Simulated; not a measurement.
# Zr6Ga4, HSE06: a self-consistent calculation at fixed positions

Program: an electronic-structure code (development build), plane waves with its own PAW datasets. The cell is strained, with displaced atoms. It was generated, and needn't be a real material.

## Input

Lengths are in Å, energies in eV and positions fractional. Keys for the starting density, mixing and convergence are left out.

```yaml
crystal:
  lattice:
    - [7.39656, -0.010757, -0.014682]
    - [-0.010757, 7.379846, -0.041982]
    - [-0.007376, -0.021091, 3.82897]
  atoms:
    - { symbol: Zr, position: [0.998882, 0.001341, 0.018739] }
    - { symbol: Zr, position: [0.492045, 0.497182, 0.023479] }
    - { symbol: Zr, position: [0.181483, 0.694964, 0.500073] }
    - { symbol: Zr, position: [0.322175, 0.184539, 0.499283] }
    - { symbol: Zr, position: [0.827846, 0.315512, 0.508576] }
    - { symbol: Zr, position: [0.676682, 0.823845, 0.518348] }
    - { symbol: Ga, position: [0.380088, 0.886077, 0.996161] }
    - { symbol: Ga, position: [0.114823, 0.383484, 0.001728] }
    - { symbol: Ga, position: [0.610809, 0.1153, 0.001127] }
    - { symbol: Ga, position: [0.892846, 0.631763, 0.97165] }
kpoints:
  mp_grid: { grid: [1, 1, 3], shift: [0, 0, 0] }
magnetization:
  spin_polarized: false
scf:
  occupations: { method: fermi_dirac }
hamiltonian:
  pseudopotentials: { kind: paw }
  xc: hse06
basis:
  ecutwfc: 420
```

## Result

The hybrid ran on the mesh above. Its free energy and density were then corrected to a 3×3×5 mesh, by adding the change that a PBE run showed between the two meshes.

- Free energy: -40255.9333 eV per cell, -4025.5933 eV per atom (its zero depends on the PAW datasets)
- Valence electrons: 124
- k-points at the start of the run: 2
- Spin: not polarised

Electrons near each atom are the smooth valence density's integral over a sphere (radii in Å: Zr 1.40, Ga 1.40). The spheres may overlap, only waves up to 11 Å⁻¹ are summed, and the values aren't ionic charges.

| Atom | Electrons |
|---|---|
| Zr 1 | 9.89 |
| Zr 2 | 9.83 |
| Zr 3 | 9.88 |
| Zr 4 | 9.86 |
| Zr 5 | 9.82 |
| Zr 6 | 9.84 |
| Ga 7 | 12.39 |
| Ga 8 | 12.33 |
| Ga 9 | 12.35 |
| Ga 10 | 12.31 |

Long-wave Fourier components of the smooth valence density, as its integral over the cell times exp(-iG·r), in electrons:

| h k l | d, Å | Re | Im |
|---|---|---|---|
| 1 0 0 | 7.396 | 0.51 | -1.74 |
| 0 1 0 | 7.380 | 2.17 | 0.49 |
| 1 -1 0 | 5.232 | -13.2 | -0.07 |
| 1 1 0 | 5.216 | -13.1 | 1.85 |
| 0 0 1 | 3.829 | 25.7 | 1.18 |
| 2 0 0 | 3.698 | 2.81 | 1.30 |
| 0 2 0 | 3.690 | -2.53 | 1.28 |
| 0 1 -1 | 3.414 | 2.22 | 0.94 |
| 1 0 -1 | 3.406 | 2.29 | -2.10 |
| 1 0 1 | 3.395 | -1.81 | 0.29 |
| 0 1 1 | 3.383 | -1.72 | -0.23 |
| 2 -1 0 | 3.310 | 5.86 | 0.26 |
| 1 -2 0 | 3.306 | -10.2 | -0.47 |
| 2 1 0 | 3.302 | -7.97 | -1.09 |

This state isn't known to be the ground state.
